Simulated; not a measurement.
# Cs2Ni2Cl5, PBE: a self-consistent calculation at fixed positions

Program: an electronic-structure code (development build), plane waves with its own PAW datasets. The cell is a crystal's, with a point defect. It was generated, and needn't be a real material.

## Input

Lengths are in Å, energies in eV and positions fractional. Keys for the starting density, mixing and convergence are left out.

```yaml
crystal:
  lattice:
    - [3.639972, 6.28987, -0.131463]
    - [-3.396738, 6.149438, -0.166448]
    - [0.029038, -0.142763, 6.095315]
  atoms:
    - { symbol: Cs, position: [0.257074, 0.340159, 0.75423] }
    - { symbol: Cs, position: [0.676263, 0.729529, 0.245904] }
    - { symbol: Ni, position: [0.985973, 0.011092, 0.973722] }
    - { symbol: Ni, position: [0.081927, 0.961449, 0.535938] }
    - { symbol: Cl, position: [0.189499, 0.122695, 0.209733] }
    - { symbol: Cl, position: [0.830843, 0.293101, 0.722543] }
    - { symbol: Cl, position: [0.854844, 0.820818, 0.794983] }
    - { symbol: Cl, position: [0.134534, 0.684481, 0.272198] }
    - { symbol: Cl, position: [0.364558, 0.855619, 0.780235] }
kpoints:
  mp_grid: { grid: [3, 3, 3], shift: [0.5, 0.0, 0.5] }
magnetization:
  spin_polarized: false
scf:
  occupations: { method: fermi_dirac }
  lower_state_search: "off"
hamiltonian:
  pseudopotentials: { kind: paw }
  xc: pbe
basis:
  ecutwfc: 420
```

## Result

- Free energy: -28426.9814 eV per cell, -3158.5535 eV per atom (its zero depends on the PAW datasets)
- Energy extrapolated to zero smearing: -28426.7864 eV per cell
- Valence electrons: 89
- k-points at the start of the run: 14
- Spin: not polarised

Electrons near each atom are the smooth valence density's integral over a sphere (radii in Å: Cs 1.40, Ni 1.38, Cl 1.28). The spheres may overlap, only waves up to 11 Å⁻¹ are summed, and the values aren't ionic charges.

| Atom | Electrons |
|---|---|
| Cs 1 | 6.72 |
| Cs 2 | 6.70 |
| Ni 3 | 17.36 |
| Ni 4 | 17.31 |
| Cl 5 | 6.22 |
| Cl 6 | 6.23 |
| Cl 7 | 6.25 |
| Cl 8 | 6.21 |
| Cl 9 | 6.24 |

Long-wave Fourier components of the smooth valence density, as its integral over the cell times exp(-iG·r), in electrons:

| h k l | d, Å | Re | Im |
|---|---|---|---|
| 1 0 0 | 6.227 | 36.6 | -12.1 |
| 1 1 0 | 6.211 | 24.5 | -8.98 |
| 0 0 1 | 6.090 | 2.98 | 12.3 |
| 0 1 0 | 6.018 | 34.7 | 9.53 |
| 1 1 -1 | 4.456 | -0.48 | -4.61 |
| 1 0 -1 | 4.385 | 3.50 | 3.25 |
| 0 1 -1 | 4.352 | -3.27 | -9.52 |
| 1 0 1 | 4.324 | 0.12 | 12.2 |
| 1 1 1 | 4.248 | -2.14 | 11.4 |
| 0 1 1 | 4.212 | 9.25 | 2.86 |
| 2 1 0 | 3.632 | 26.8 | -1.89 |
| 1 -1 0 | 3.516 | 27.5 | -7.04 |
| 1 2 0 | 3.507 | 22.7 | -8.44 |
| 2 1 -1 | 3.170 | 5.29 | 10.8 |

This state isn't known to be the ground state.
